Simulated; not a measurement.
# MoRb2F6, PBE +U: a self-consistent calculation at fixed positions

Program: an electronic-structure code (development build), plane waves with its own PAW datasets. The cell is a known structure type with other elements put in, at an estimated volume. It was generated, and needn't be a real material.

## Input

Lengths are in Å, energies in eV and positions fractional. Keys for the starting density, mixing and convergence are left out.

```yaml
crystal:
  lattice:
    - [0.0, 4.31076855, 4.31076855]
    - [4.31076855, 0.0, 4.31076855]
    - [4.31076855, 4.31076855, 0.0]
  atoms:
    - { symbol: Mo, position: [0.0, 0.0, 0.0], spin: 2.0 }
    - { symbol: Rb, position: [0.25, 0.25, 0.25] }
    - { symbol: Rb, position: [0.75, 0.75, 0.75] }
    - { symbol: F, position: [0.772136097, 0.227863903, 0.227863903] }
    - { symbol: F, position: [0.227863903, 0.772136097, 0.772136097] }
    - { symbol: F, position: [0.227863903, 0.772136097, 0.227863903] }
    - { symbol: F, position: [0.772136097, 0.227863903, 0.772136097] }
    - { symbol: F, position: [0.227863903, 0.227863903, 0.772136097] }
    - { symbol: F, position: [0.772136097, 0.772136097, 0.227863903] }
kpoints:
  mp_grid: { grid: [4, 4, 4], shift: [0.0, 0.0, 0.0] }
magnetization:
  spin_polarized: true
scf:
  occupations: { method: fermi_dirac }
hamiltonian:
  pseudopotentials: { kind: paw }
  xc: pbe
  hubbard:
    projectors: all-electron-ortho-atomic
    sites: [{ species: Mo, l: d, u_eff: 3.19 }]
basis:
  ecutwfc: 420
```

## Result

- Free energy: -16345.8610 eV per cell, -1816.2068 eV per atom (its zero depends on the PAW datasets)
- Energy extrapolated to zero smearing: -16345.8607 eV per cell
- Valence electrons: 74
- k-points at the start of the run: 36 (the crystal's symmetry wasn't imposed)
- Spin: collinear
- Total spin moment of the cell: about 2.0 μB

Electrons near each atom are the smooth valence density's integral over a sphere (radii in Å: Mo 1.40, Rb 1.40, F 0.96). The spheres may overlap, only waves up to 11 Å⁻¹ are summed, and the values aren't ionic charges. The spin moments are the program's own, from other spheres that don't overlap.

| Atom | Electrons | Spin moment, μB |
|---|---|---|
| Mo 1 | 13.16 | 1.09 |
| Rb 2 | 7.45 | 0.00 |
| Rb 3 | 7.45 | 0.00 |
| F 4 | 6.72 | 0.03 |
| F 5 | 6.72 | 0.03 |
| F 6 | 6.72 | 0.03 |
| F 7 | 6.72 | 0.03 |
| F 8 | 6.72 | 0.03 |
| F 9 | 6.72 | 0.03 |

Eigenvalues of the Hubbard occupation matrices (spin up; spin down):

- Mo 1 4d: 0.24 0.31 0.31 0.98 0.98; 0.17 0.17 0.20 0.28 0.28

Long-wave Fourier components of the smooth valence density, as its integral over the cell times exp(-iG·r), in electrons:

| h k l | d, Å | Re | Im |
|---|---|---|---|
| 0 0 1 | 4.978 | 16.0 | 0.00 |
| 0 1 0 | 4.978 | 15.9 | 0.00 |
| 1 0 0 | 4.978 | 15.9 | 0.00 |
| 1 1 1 | 4.978 | 15.9 | 0.00 |
| 0 1 1 | 4.311 | 11.2 | 0.00 |
| 1 0 1 | 4.311 | 11.2 | 0.00 |
| 1 1 0 | 4.311 | 11.2 | 0.00 |
| 1 2 1 | 3.048 | 5.88 | 0.00 |
| 2 1 1 | 3.048 | 5.88 | 0.00 |
| 0 1 -1 | 3.048 | 6.02 | 0.00 |
| 1 0 -1 | 3.048 | 6.02 | 0.00 |
| 1 1 2 | 3.048 | 6.02 | 0.00 |
| 1 -1 0 | 3.048 | 5.88 | 0.00 |
| 1 2 2 | 2.599 | 5.16 | 0.00 |

This state isn't known to be the ground state.
